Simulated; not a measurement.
# Ti2Cl2O2, a composed functional: a self-consistent calculation at fixed positions

Program: an electronic-structure code (development build), plane waves with its own PAW datasets. The cell is a known structure type with other elements put in, at an estimated volume. It was generated, and needn't be a real material.

## Input

Lengths are in Å, energies in eV and positions fractional. Keys for the starting density, mixing and convergence are left out.

```yaml
crystal:
  lattice:
    - [3.799447, 0.0, 0.0]
    - [0.0, 3.316977, 0.0]
    - [0.0, 0.0, 7.950694]
  atoms:
    - { symbol: Ti, position: [0.0, 0.5, 0.1148] }
    - { symbol: Ti, position: [0.5, 0.0, 0.8852] }
    - { symbol: Cl, position: [0.0, 0.0, 0.3279] }
    - { symbol: Cl, position: [0.5, 0.5, 0.6721] }
    - { symbol: O, position: [0.0, 0.0, 0.9542] }
    - { symbol: O, position: [0.5, 0.5, 0.0458] }
kpoints:
  mp_grid: { grid: [3, 4, 1], shift: [0, 0, 0] }
magnetization:
  spin_polarized: false
scf:
  occupations: { method: fermi_dirac, width: 0.0168 }
hamiltonian:
  pseudopotentials: { kind: paw }
  xc: { exchange: pbe, correlation: pbe, exx: { coeff: 0.119 } }
basis:
  ecutwfc: 420
```

## Result

The hybrid ran on the mesh above. Its free energy and density were then corrected to a 5×5×3 mesh, by adding the change that a PBE run showed between the two meshes.

- Free energy: -8301.9178 eV per cell, -1383.6530 eV per atom (its zero depends on the PAW datasets)
- Valence electrons: 50
- k-points at the start of the run: 6
- Spin: not polarised

Electrons near each atom are the smooth valence density's integral over a sphere (radii in Å: Ti 1.40, Cl 1.28, O 0.95). The spheres may overlap, only waves up to 11 Å⁻¹ are summed, and the values aren't ionic charges.

| Atom | Electrons |
|---|---|
| Ti 1 | 11.43 |
| Ti 2 | 11.43 |
| Cl 3 | 6.31 |
| Cl 4 | 6.31 |
| O 5 | 5.81 |
| O 6 | 5.81 |

Long-wave Fourier components of the smooth valence density, as its integral over the cell times exp(-iG·r), in electrons:

| h k l | d, Å | Re | Im |
|---|---|---|---|
| 0 0 1 | 7.951 | 21.4 | 0.00 |
| 0 0 2 | 3.975 | 5.53 | 0.00 |
| 1 0 1 | 3.428 | 0.00 | -15.1 |
| 1 0 -1 | 3.428 | 0.00 | 15.1 |
| 0 1 1 | 3.061 | 0.00 | 5.78 |
| 0 1 -1 | 3.061 | 0.00 | -5.78 |
| 1 0 2 | 2.747 | 0.00 | -3.74 |
| 1 0 -2 | 2.747 | 0.00 | 3.74 |
| 0 0 3 | 2.650 | 3.84 | 0.00 |
| 0 1 2 | 2.547 | 0.00 | 21.2 |
| 0 1 -2 | 2.547 | 0.00 | -21.2 |
| 1 1 0 | 2.499 | 0.58 | 0.00 |
| 1 -1 0 | 2.499 | 0.58 | 0.00 |
| 1 1 1 | 2.384 | -3.79 | 0.00 |

This state isn't known to be the ground state.
